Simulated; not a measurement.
# Ce4Sn8, r2SCAN: a self-consistent calculation at fixed positions

Program: an electronic-structure code (development build), plane waves with its own PAW datasets. The cell is a known structure type with other elements put in, then strained and with its atoms displaced. It was generated, and needn't be a real material.

## Input

Lengths are in Å, energies in eV and positions fractional. Keys for the starting density, mixing and convergence are left out.

```yaml
crystal:
  lattice:
    - [4.678792, -0.053117, 0.1656]
    - [-2.385397, 3.920365, -0.057861]
    - [0.661295, 0.114996, 18.316449]
  atoms:
    - { symbol: Ce, position: [0.124886, 0.037676, 0.018967] }
    - { symbol: Ce, position: [0.128735, 0.071059, 0.511901] }
    - { symbol: Ce, position: [0.984992, 0.990077, 0.241296] }
    - { symbol: Ce, position: [0.966646, 0.938795, 0.746252] }
    - { symbol: Sn, position: [0.681202, 0.250643, 0.152754] }
    - { symbol: Sn, position: [0.336824, 0.606409, 0.668704] }
    - { symbol: Sn, position: [0.671475, 0.344037, 0.335344] }
    - { symbol: Sn, position: [0.31101, 0.642778, 0.822835] }
    - { symbol: Sn, position: [0.302821, 0.667104, 0.09852] }
    - { symbol: Sn, position: [0.682617, 0.355258, 0.607865] }
    - { symbol: Sn, position: [0.354818, 0.668659, 0.389906] }
    - { symbol: Sn, position: [0.706479, 0.374651, 0.890882] }
kpoints:
  mp_grid: { grid: [5, 5, 1], shift: [0.0, 0.5, 0.5] }
magnetization:
  spin_polarized: false
scf:
  occupations: { method: gaussian, width: 0.0792 }
  lower_state_search: standard
hamiltonian:
  pseudopotentials: { kind: paw }
  xc: r2scan
basis:
  ecutwfc: 500
```

## Result

- Free energy: -74667.6368 eV per cell, -6222.3031 eV per atom (its zero depends on the PAW datasets)
- Energy extrapolated to zero smearing: -74667.5957 eV per cell
- Valence electrons: 160
- k-points at the start of the run: 13
- Spin: not polarised

Electrons near each atom are the smooth valence density's integral over a sphere (radii in Å: Ce 1.40, Sn 1.40). The spheres may overlap, only waves up to 11 Å⁻¹ are summed, and the values aren't ionic charges.

| Atom | Electrons |
|---|---|
| Ce 1 | 9.39 |
| Ce 2 | 9.30 |
| Ce 3 | 9.41 |
| Ce 4 | 9.52 |
| Sn 5 | 12.61 |
| Sn 6 | 12.56 |
| Sn 7 | 12.43 |
| Sn 8 | 12.53 |
| Sn 9 | 12.67 |
| Sn 10 | 12.47 |
| Sn 11 | 12.35 |
| Sn 12 | 12.33 |

Long-wave Fourier components of the smooth valence density, as its integral over the cell times exp(-iG·r), in electrons:

| h k l | d, Å | Re | Im |
|---|---|---|---|
| 0 0 1 | 18.280 | 1.08 | 1.33 |
| 0 0 2 | 9.140 | -13.8 | -6.87 |
| 0 0 3 | 6.093 | 1.57 | -8.38 |
| 0 0 4 | 4.570 | -31.0 | -9.38 |
| 1 -1 0 | 4.047 | -14.9 | -2.13 |
| 1 -1 1 | 3.998 | -12.4 | 5.27 |
| 1 0 0 | 3.962 | -11.8 | -6.00 |
| 1 0 1 | 3.928 | 11.8 | 0.42 |
| 1 -1 -1 | 3.906 | -2.17 | -6.74 |
| 0 1 0 | 3.893 | -17.7 | -3.35 |
| 1 0 -1 | 3.819 | -3.05 | -1.12 |
| 0 1 1 | 3.818 | -6.03 | -9.31 |
| 0 1 -1 | 3.797 | 13.1 | 11.5 |
| 1 -1 2 | 3.778 | 4.49 | -8.31 |

This state isn't known to be the ground state.
